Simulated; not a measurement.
# Pd4, PBEsol: a self-consistent calculation at fixed positions

Program: an electronic-structure code (development build), plane waves with its own PAW datasets. The cell is a known structure type with other elements put in, then strained and with its atoms displaced. It was generated, and needn't be a real material.

## Input

Lengths are in Å, energies in eV and positions fractional. Keys for the starting density, mixing and convergence are left out.

```yaml
crystal:
  lattice:
    - [-1.85221, 3.929239, 2.006712]
    - [1.852361, -1.871932, 3.828201]
    - [1.945664, 2.002124, 0.018445]
  atoms:
    - { symbol: Pd, position: [0.023172, 0.015399, 0.990253], spin: 1, spin_axis: [-0.87275, -0.10414, -0.47694] }
    - { symbol: Pd, position: [0.959909, 0.488705, 0.414525], spin: 1, spin_axis: [-0.49805, 0.57531, -0.64882] }
    - { symbol: Pd, position: [0.518873, 0.715794, 0.743542], spin: 1, spin_axis: [0.67365, -0.04346, 0.73777] }
    - { symbol: Pd, position: [0.511916, 0.237809, 0.237263], spin: 1, spin_axis: [0.4406, 0.61117, 0.65753] }
kpoints:
  mp_grid: { grid: [4, 4, 7], shift: [0.5, 0.5, 0.5] }
magnetization:
  noncollinear: true
  spin_orbit: false
scf:
  occupations: { method: fermi_dirac }
hamiltonian:
  pseudopotentials: { kind: paw }
  xc: pbesol
basis:
  ecutwfc: 420
```

## Result

- Free energy: -27625.9577 eV per cell, -6906.4894 eV per atom (its zero depends on the PAW datasets)
- Energy extrapolated to zero smearing: -27625.8317 eV per cell
- Valence electrons: 72
- k-points at the start of the run: 112
- Spin: spinor wavefunctions, with every site's spin moment under 0.01 μB

Electrons near each atom are the smooth valence density's integral over a sphere (radii in Å: Pd 1.40). The spheres may overlap, only waves up to 11 Å⁻¹ are summed, and the values aren't ionic charges.

| Atom | Electrons |
|---|---|
| Pd 1 | 17.41 |
| Pd 2 | 17.54 |
| Pd 3 | 17.44 |
| Pd 4 | 17.49 |

Long-wave Fourier components of the smooth valence density, as its integral over the cell times exp(-iG·r), in electrons:

| h k l | d, Å | Re | Im |
|---|---|---|---|
| 0 1 0 | 4.597 | -2.04 | -2.77 |
| 1 0 0 | 4.482 | -0.48 | 4.35 |
| 1 -1 0 | 3.472 | 2.48 | -3.50 |
| 1 1 0 | 2.998 | 1.37 | -6.42 |
| 1 0 1 | 2.688 | 2.22 | -8.34 |
| 0 0 1 | 2.641 | 1.84 | -4.63 |
| 1 -1 1 | 2.367 | -1.87 | 9.51 |
| 0 1 1 | 2.333 | -1.22 | 1.13 |
| 0 2 0 | 2.299 | 0.66 | -5.53 |
| 1 1 1 | 2.277 | 31.8 | 6.99 |
| 0 1 -1 | 2.250 | 33.5 | -3.78 |
| 2 0 0 | 2.241 | 32.7 | -1.63 |
| 1 -2 0 | 2.178 | 31.8 | -4.91 |
| 2 -1 0 | 2.141 | -1.14 | -4.38 |

This state isn't known to be the ground state.
